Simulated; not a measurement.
# Pt7Sb4Sc3, PBE: a self-consistent calculation at fixed positions

Program: an electronic-structure code (development build), plane waves with its own PAW datasets. The cell is a known structure type with other elements put in, then strained and with its atoms displaced. It was generated, and needn't be a real material.

## Input

Lengths are in Å, energies in eV and positions fractional. Keys for the starting density, mixing and convergence are left out.

```yaml
crystal:
  lattice:
    - [0.003105, 4.108025, 0.013737]
    - [7.978674, -2.048053, 0.023274]
    - [-1.719791, 2.026871, -7.794987]
  atoms:
    - { symbol: Pt, position: [0.035488, 0.717038, 0.687544] }
    - { symbol: Pt, position: [0.01451, 0.325179, 0.342866] }
    - { symbol: Sb, position: [0.123072, 0.320237, 0.981991] }
    - { symbol: Sb, position: [0.836369, 0.688094, 0.018387] }
    - { symbol: Pt, position: [0.395813, 0.592173, 0.835912] }
    - { symbol: Pt, position: [0.620314, 0.398176, 0.162441] }
    - { symbol: Sc, position: [0.179365, 0.668894, 0.318841] }
    - { symbol: Sc, position: [0.864653, 0.337513, 0.69272] }
    - { symbol: Pt, position: [0.50605, 0.507262, 0.484949] }
    - { symbol: Sc, position: [0.511169, 0.010564, 0.010033] }
    - { symbol: Sb, position: [0.369201, 0.14118, 0.399077] }
    - { symbol: Sb, position: [0.635144, 0.855753, 0.581836] }
    - { symbol: Pt, position: [0.15799, 0.064472, 0.736914] }
    - { symbol: Pt, position: [0.829895, 0.942883, 0.295904] }
kpoints:
  mp_grid: { grid: [5, 3, 3], shift: [0.0, 0.0, 0.5] }
magnetization:
  spin_polarized: false
scf:
  occupations: { method: fermi_dirac }
  lower_state_search: "off"
hamiltonian:
  pseudopotentials: { kind: paw }
  xc: pbe
basis:
  ecutwfc: 420
```

## Result

- Free energy: -120014.2058 eV per cell, -8572.4433 eV per atom (its zero depends on the PAW datasets)
- Energy extrapolated to zero smearing: -120014.1030 eV per cell
- Valence electrons: 219
- k-points at the start of the run: 23
- Spin: not polarised

Electrons near each atom are the smooth valence density's integral over a sphere (radii in Å: Pt 1.40, Sb 1.40, Sc 1.40). The spheres may overlap, only waves up to 11 Å⁻¹ are summed, and the values aren't ionic charges.

| Atom | Electrons |
|---|---|
| Pt 1 | 17.32 |
| Pt 2 | 17.39 |
| Sb 3 | 13.58 |
| Sb 4 | 13.42 |
| Pt 5 | 17.34 |
| Pt 6 | 17.46 |
| Sc 7 | 9.58 |
| Sc 8 | 9.53 |
| Pt 9 | 17.28 |
| Sc 10 | 9.35 |
| Sb 11 | 13.42 |
| Sb 12 | 13.49 |
| Pt 13 | 17.16 |
| Pt 14 | 17.25 |

Long-wave Fourier components of the smooth valence density, as its integral over the cell times exp(-iG·r), in electrons:

| h k l | d, Å | Re | Im |
|---|---|---|---|
| 0 0 1 | 7.795 | -14.5 | -1.10 |
| 0 1 0 | 7.786 | -18.1 | 0.68 |
| 0 1 -1 | 6.234 | 14.6 | -4.46 |
| 0 1 1 | 4.989 | -30.2 | 0.06 |
| 1 0 0 | 3.908 | 6.01 | -0.86 |
| 0 0 2 | 3.898 | -11.6 | 11.1 |
| 1 -1 1 | 3.896 | -2.62 | -3.23 |
| 0 2 0 | 3.893 | 2.63 | 3.75 |
| 0 1 -2 | 3.838 | -24.0 | 1.68 |
| 0 2 -1 | 3.835 | -30.1 | 0.59 |
| 1 -1 0 | 3.804 | 20.8 | 4.33 |
| 1 0 1 | 3.793 | 22.5 | 7.56 |
| 1 0 -1 | 3.255 | -15.8 | -3.41 |
| 1 1 0 | 3.247 | -5.43 | -1.38 |

This state isn't known to be the ground state.
